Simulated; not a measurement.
# Ni3N, PBE with spin-orbit coupling: a self-consistent calculation at fixed positions

Program: an electronic-structure code (development build), plane waves with its own PAW datasets. The cell is a known structure type with other elements put in, at an estimated volume. It was generated, and needn't be a real material.

## Input

Lengths are in Å, energies in eV and positions fractional. Keys for the starting density, mixing and convergence are left out.

```yaml
crystal:
  lattice:
    - [3.6440475, 0.0, 0.0]
    - [0.0, 3.6440475, 0.0]
    - [0.0, 0.0, 3.6440475]
  atoms:
    - { symbol: Ni, position: [0.5, 0.0, 0.0], spin: 2, spin_axis: [0.0, 0.0, 1.0] }
    - { symbol: Ni, position: [0.0, 0.5, 0.0], spin: 2, spin_axis: [0.0, 0.0, 1.0] }
    - { symbol: Ni, position: [0.0, 0.0, 0.5], spin: 2, spin_axis: [0.0, 0.0, 1.0] }
    - { symbol: "N", position: [0.0, 0.0, 0.0] }
kpoints:
  mp_grid: { grid: [5, 5, 5], shift: [0.0, 0.0, 0.0] }
magnetization:
  noncollinear: true
  spin_orbit: true
scf:
  occupations: { method: fermi_dirac, width: 0.0524 }
hamiltonian:
  pseudopotentials: { kind: paw_fr }
  xc: pbe
basis:
  ecutwfc: 420
```

## Result

- Free energy: -17903.1276 eV per cell, -4475.7819 eV per atom (its zero depends on the PAW datasets)
- Energy extrapolated to zero smearing: -17903.1085 eV per cell
- Valence electrons: 59
- k-points at the start of the run: 18
- Spin: spinor wavefunctions, with every site's spin moment under 0.01 μB

Electrons near each atom are the smooth valence density's integral over a sphere (radii in Å: Ni 1.38, N 1.02). The spheres may overlap, only waves up to 11 Å⁻¹ are summed, and the values aren't ionic charges.

| Atom | Electrons |
|---|---|
| Ni 1 | 18.35 |
| Ni 2 | 18.35 |
| Ni 3 | 18.35 |
| N 4 | 5.41 |

Long-wave Fourier components of the smooth valence density, as its integral over the cell times exp(-iG·r), in electrons:

| h k l | d, Å | Re | Im |
|---|---|---|---|
| 0 0 1 | 3.644 | 18.4 | 0.00 |
| 0 1 0 | 3.644 | 18.4 | 0.00 |
| 1 0 0 | 3.644 | 18.4 | 0.00 |
| 0 1 1 | 2.577 | -9.64 | 0.00 |
| 0 1 -1 | 2.577 | -9.64 | 0.00 |
| 1 0 1 | 2.577 | -9.64 | 0.00 |
| 1 0 -1 | 2.577 | -9.64 | 0.00 |
| 1 1 0 | 2.577 | -9.64 | 0.00 |
| 1 -1 0 | 2.577 | -9.64 | 0.00 |
| 1 1 1 | 2.104 | -30.5 | 0.00 |
| 1 1 -1 | 2.104 | -30.5 | 0.00 |
| 1 -1 1 | 2.104 | -30.5 | 0.00 |
| 1 -1 -1 | 2.104 | -30.5 | 0.00 |
| 0 0 2 | 1.822 | 30.7 | 0.00 |

This state isn't known to be the ground state.
